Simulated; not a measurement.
# K2Dy2S4, PBE +U: a self-consistent calculation at fixed positions

Program: an electronic-structure code (development build), plane waves with its own PAW datasets. The cell matches entry 2020012 of the Crystallography Open Database, at 1.037 times its volume per atom.

## Input

Lengths are in Å, energies in eV and positions fractional. Keys for the starting density, mixing and convergence are left out.

```yaml
crystal:
  lattice:
    - [4.0804596, 2.35584675, 14.77056538]
    - [-2.0402298, 1.17792337, 7.38528269]
    - [0.0, -2.35585687, 7.38528269]
  atoms:
    - { symbol: K, position: [0.0, 0.0, 0.0] }
    - { symbol: K, position: [0.5, 0.0, 0.0] }
    - { symbol: Dy, position: [0.25, 0.5, 0.5] }
    - { symbol: Dy, position: [0.75, 0.5, 0.5] }
    - { symbol: S, position: [0.11725, 0.2345, 0.2345] }
    - { symbol: S, position: [0.61725, 0.2345, 0.2345] }
    - { symbol: S, position: [0.38275, 0.7655, 0.7655] }
    - { symbol: S, position: [0.88275, 0.7655, 0.7655] }
kpoints:
  mp_grid: { grid: [3, 5, 5], shift: [0.5, 0.0, 0.0] }
magnetization:
  spin_polarized: true
scf:
  occupations: { method: fermi_dirac, width: 0.1122 }
hamiltonian:
  pseudopotentials: { kind: paw }
  xc: pbe
  hubbard:
    projectors: all-electron-ortho-atomic
    sites: [{ species: Dy, l: f, u_eff: 3.16 }]
basis:
  ecutwfc: 420
```

## Result

- Free energy: -27908.5675 eV per cell, -3488.5709 eV per atom (its zero depends on the PAW datasets)
- Energy extrapolated to zero smearing: -27908.5662 eV per cell
- Valence electrons: 82
- k-points at the start of the run: 38 (the crystal's symmetry wasn't imposed)
- Spin: collinear
- Total spin moment of the cell: about 0.0 μB

Electrons near each atom are the smooth valence density's integral over a sphere (radii in Å: K 1.40, Dy 1.40, S 1.32). The spheres may overlap, only waves up to 11 Å⁻¹ are summed, and the values aren't ionic charges. The spin moments are the program's own, from other spheres that don't overlap.

| Atom | Electrons | Spin moment, μB |
|---|---|---|
| K 1 | 7.85 | 0.00 |
| K 2 | 7.85 | 0.00 |
| Dy 3 | 17.64 | -4.94 |
| Dy 4 | 17.64 | 4.94 |
| S 5 | 5.37 | 0.00 |
| S 6 | 5.37 | 0.00 |
| S 7 | 5.37 | 0.00 |
| S 8 | 5.37 | 0.00 |

Long-wave Fourier components of the smooth valence density, as its integral over the cell times exp(-iG·r), in electrons:

| h k l | d, Å | Re | Im |
|---|---|---|---|
| 2 1 1 | 7.385 | -26.5 | 0.00 |
| 4 2 2 | 3.693 | 28.1 | 0.00 |
| 2 0 0 | 3.490 | -14.7 | 0.00 |
| 0 1 0 | 3.490 | -14.7 | 0.00 |
| 0 0 1 | 3.490 | -14.7 | 0.00 |
| 0 1 1 | 3.367 | 25.4 | 0.00 |
| 2 0 1 | 3.367 | 25.4 | 0.00 |
| 2 1 0 | 3.367 | 25.4 | 0.00 |
| 2 1 2 | 2.979 | 44.8 | 0.00 |
| 4 1 1 | 2.979 | 44.8 | 0.00 |
| 2 2 1 | 2.979 | 44.8 | 0.00 |
| 2 2 2 | 2.763 | -9.89 | 0.00 |
| 4 1 2 | 2.763 | -9.85 | 0.00 |
| 4 2 1 | 2.763 | -9.85 | 0.00 |

This state isn't known to be the ground state. An open f shell has many self-consistent states, and a run often ends in a higher one.
